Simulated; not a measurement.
# Ba4Bi4Zn2, r2SCAN: a self-consistent calculation at fixed positions

Program: an electronic-structure code (development build), plane waves with its own PAW datasets. The cell is strained, with displaced atoms. It was generated, and needn't be a real material.

## Input

Lengths are in Å, energies in eV and positions fractional. Keys for the starting density, mixing and convergence are left out.

```yaml
crystal:
  lattice:
    - [0.015367, 0.063429, 7.085352]
    - [7.06418, -3.613207, 3.525634]
    - [7.07378, 3.662335, -3.494581]
  atoms:
    - { symbol: Ba, position: [0.271922, 0.079971, 0.609169] }
    - { symbol: Ba, position: [0.736073, 0.956573, 0.355148] }
    - { symbol: Ba, position: [0.153786, 0.665618, 0.029129] }
    - { symbol: Ba, position: [0.845569, 0.325857, 0.939825] }
    - { symbol: Bi, position: [0.264381, 0.831479, 0.396834] }
    - { symbol: Bi, position: [0.756534, 0.111809, 0.638003] }
    - { symbol: Bi, position: [0.216006, 0.401479, 0.804143] }
    - { symbol: Bi, position: [0.760726, 0.599397, 0.175379] }
    - { symbol: Zn, position: [0.281669, 0.472676, 0.533511] }
    - { symbol: Zn, position: [0.724521, 0.528222, 0.471565] }
kpoints:
  mp_grid: { grid: [4, 3, 3], shift: [0.0, 0.5, 0.0] }
magnetization:
  spin_polarized: false
scf:
  occupations: { method: cold, width: 0.1718 }
  lower_state_search: "off"
hamiltonian:
  pseudopotentials: { kind: paw }
  xc: r2scan
basis:
  ecutwfc: 500
```

## Result

- Free energy: -80161.0306 eV per cell, -8016.1031 eV per atom (its zero depends on the PAW datasets)
- Energy extrapolated to zero smearing: -80161.0306 eV per cell
- Valence electrons: 124
- k-points at the start of the run: 19
- Spin: not polarised

Electrons near each atom are the smooth valence density's integral over a sphere (radii in Å: Ba 1.40, Bi 1.40, Zn 1.40). The spheres may overlap, only waves up to 11 Å⁻¹ are summed, and the values aren't ionic charges.

| Atom | Electrons |
|---|---|
| Ba 1 | 7.38 |
| Ba 2 | 7.39 |
| Ba 3 | 7.39 |
| Ba 4 | 7.34 |
| Bi 5 | 13.03 |
| Bi 6 | 13.07 |
| Bi 7 | 13.06 |
| Bi 8 | 13.02 |
| Zn 9 | 11.19 |
| Zn 10 | 11.13 |

Long-wave Fourier components of the smooth valence density, as its integral over the cell times exp(-iG·r), in electrons:

| h k l | d, Å | Re | Im |
|---|---|---|---|
| 0 1 1 | 7.069 | 20.4 | -0.26 |
| 0 0 1 | 6.531 | -26.1 | 3.35 |
| 0 1 0 | 6.495 | -19.7 | 1.28 |
| 1 1 0 | 6.345 | 1.32 | 2.14 |
| 1 0 -1 | 6.323 | -2.12 | 0.79 |
| 1 0 0 | 5.143 | 4.96 | 0.42 |
| 1 1 -1 | 5.052 | 9.66 | 0.29 |
| 1 1 1 | 4.174 | -27.1 | -1.96 |
| 1 -1 -1 | 4.143 | 19.7 | -1.16 |
| 1 0 -2 | 4.113 | -14.1 | -6.73 |
| 1 2 0 | 4.107 | 25.2 | 8.81 |
| 0 1 2 | 3.978 | -17.0 | 3.45 |
| 0 2 1 | 3.953 | -25.1 | 2.42 |
| 1 2 1 | 3.932 | -0.19 | -3.66 |

This state isn't known to be the ground state.
